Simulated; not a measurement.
# PdNaO2, PBE with spin-orbit coupling: a self-consistent calculation at fixed positions

Program: an electronic-structure code (development build), plane waves with its own PAW datasets. The cell is a known structure type with other elements put in, then strained and with its atoms displaced. It was generated, and needn't be a real material.

## Input

Lengths are in Å, energies in eV and positions fractional. Keys for the starting density, mixing and convergence are left out.

```yaml
crystal:
  lattice:
    - [1.363524, 2.523706, -0.011194]
    - [-1.491977, 2.597868, 0.051936]
    - [-0.072167, -1.664345, 5.569425]
  atoms:
    - { symbol: Pd, position: [0.51109, 0.509746, 0.484242] }
    - { symbol: Na, position: [0.030534, 0.93213, 0.995314] }
    - { symbol: O, position: [0.216925, 0.254773, 0.693273] }
    - { symbol: O, position: [0.794307, 0.753732, 0.278555] }
kpoints:
  mp_grid: { grid: [7, 7, 3], shift: [0.5, 0.0, 0.0] }
magnetization:
  noncollinear: true
  spin_orbit: true
scf:
  occupations: { method: fermi_dirac }
hamiltonian:
  pseudopotentials: { kind: paw_fr }
  xc: pbe
basis:
  ecutwfc: 420
```

## Result

- Free energy: -9593.5420 eV per cell, -2398.3855 eV per atom (its zero depends on the PAW datasets)
- Energy extrapolated to zero smearing: -9593.4979 eV per cell
- Valence electrons: 39
- k-points at the start of the run: 74
- Spin: spinor wavefunctions, with every site's spin moment under 0.01 μB

Electrons near each atom are the smooth valence density's integral over a sphere (radii in Å: Pd 1.40, Na 1.40, O 0.95). The spheres may overlap, only waves up to 11 Å⁻¹ are summed, and the values aren't ionic charges.

| Atom | Electrons |
|---|---|
| Pd 1 | 18.04 |
| Na 2 | 8.60 |
| O 3 | 5.71 |
| O 4 | 5.74 |

Long-wave Fourier components of the smooth valence density, as its integral over the cell times exp(-iG·r), in electrons:

| h k l | d, Å | Re | Im |
|---|---|---|---|
| 0 0 1 | 5.579 | -10.4 | -1.56 |
| 0 0 2 | 2.789 | 9.82 | 1.22 |
| 0 1 0 | 2.534 | -4.28 | 3.17 |
| 1 1 -1 | 2.523 | -3.40 | 3.47 |
| 1 1 0 | 2.456 | 8.03 | 0.62 |
| 0 1 -1 | 2.406 | 7.66 | 1.66 |
| 1 0 0 | 2.403 | -1.72 | -0.55 |
| 1 0 -1 | 2.360 | 7.58 | -1.95 |
| 0 1 1 | 2.219 | 20.2 | 3.25 |
| 1 1 -2 | 2.169 | 19.6 | -3.22 |
| 1 0 1 | 2.080 | 18.9 | -0.35 |
| 1 1 1 | 2.046 | 0.48 | 1.75 |
| 1 0 -2 | 1.999 | -0.33 | 0.27 |
| 0 1 -2 | 1.984 | 0.74 | 3.19 |

A later search on this cell and these settings reached a state 1.4 meV per atom lower, so the state above isn't the ground state.
